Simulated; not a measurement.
# Pd4Sn4, r2SCAN: a self-consistent calculation at fixed positions

Program: an electronic-structure code (development build), plane waves with its own PAW datasets. The cell is a known structure type with other elements put in, then strained and with its atoms displaced. It was generated, and needn't be a real material.

## Input

Lengths are in Å, energies in eV and positions fractional. Keys for the starting density, mixing and convergence are left out.

```yaml
crystal:
  lattice:
    - [6.335468, 0.048459, -0.003421]
    - [0.045706, 6.042871, 0.01337]
    - [-0.002078, 0.00861, 3.846133]
  atoms:
    - { symbol: Pd, position: [0.236095, 3.5e-05, 0.229867] }
    - { symbol: Pd, position: [0.790189, 0.995289, 0.785605] }
    - { symbol: Pd, position: [0.706423, 0.471345, 0.740393] }
    - { symbol: Pd, position: [0.302961, 0.52369, 0.230126] }
    - { symbol: Sn, position: [0.611492, 0.240136, 0.325124] }
    - { symbol: Sn, position: [0.427941, 0.8058, 0.73551] }
    - { symbol: Sn, position: [0.065245, 0.263037, 0.82176] }
    - { symbol: Sn, position: [0.944236, 0.686184, 0.205539] }
kpoints:
  mp_grid: { grid: [3, 3, 5], shift: [0.5, 0.5, 0.0] }
magnetization:
  spin_polarized: false
scf:
  occupations: { method: fermi_dirac }
  lower_state_search: "off"
hamiltonian:
  pseudopotentials: { kind: paw }
  xc: r2scan
basis:
  ecutwfc: 500
```

## Result

- Free energy: -52098.7843 eV per cell, -6512.3480 eV per atom (its zero depends on the PAW datasets)
- Energy extrapolated to zero smearing: -52098.7467 eV per cell
- Valence electrons: 128
- k-points at the start of the run: 23
- Spin: not polarised

Electrons near each atom are the smooth valence density's integral over a sphere (radii in Å: Pd 1.40, Sn 1.40). The spheres may overlap, only waves up to 11 Å⁻¹ are summed, and the values aren't ionic charges.

| Atom | Electrons |
|---|---|
| Pd 1 | 17.62 |
| Pd 2 | 17.66 |
| Pd 3 | 17.80 |
| Pd 4 | 17.56 |
| Sn 5 | 12.69 |
| Sn 6 | 12.49 |
| Sn 7 | 12.53 |
| Sn 8 | 12.43 |

Long-wave Fourier components of the smooth valence density, as its integral over the cell times exp(-iG·r), in electrons:

| h k l | d, Å | Re | Im |
|---|---|---|---|
| 1 0 0 | 6.335 | -1.90 | 1.65 |
| 0 1 0 | 6.042 | -0.36 | -1.62 |
| 1 1 0 | 4.406 | 12.8 | -4.07 |
| 1 -1 0 | 4.340 | -2.62 | -1.52 |
| 0 0 1 | 3.846 | 7.29 | 0.28 |
| 1 0 -1 | 3.289 | 43.0 | -4.12 |
| 1 0 1 | 3.286 | -22.9 | -3.97 |
| 0 1 1 | 3.251 | 5.19 | 6.96 |
| 0 1 -1 | 3.238 | -1.57 | -2.80 |
| 2 0 0 | 3.167 | -23.6 | 2.51 |
| 0 2 0 | 3.021 | 17.6 | 1.11 |
| 1 1 1 | 2.901 | 19.1 | -0.99 |
| 1 1 -1 | 2.894 | -27.7 | -0.38 |
| 1 -1 -1 | 2.884 | 29.2 | 3.30 |

This state isn't known to be the ground state.
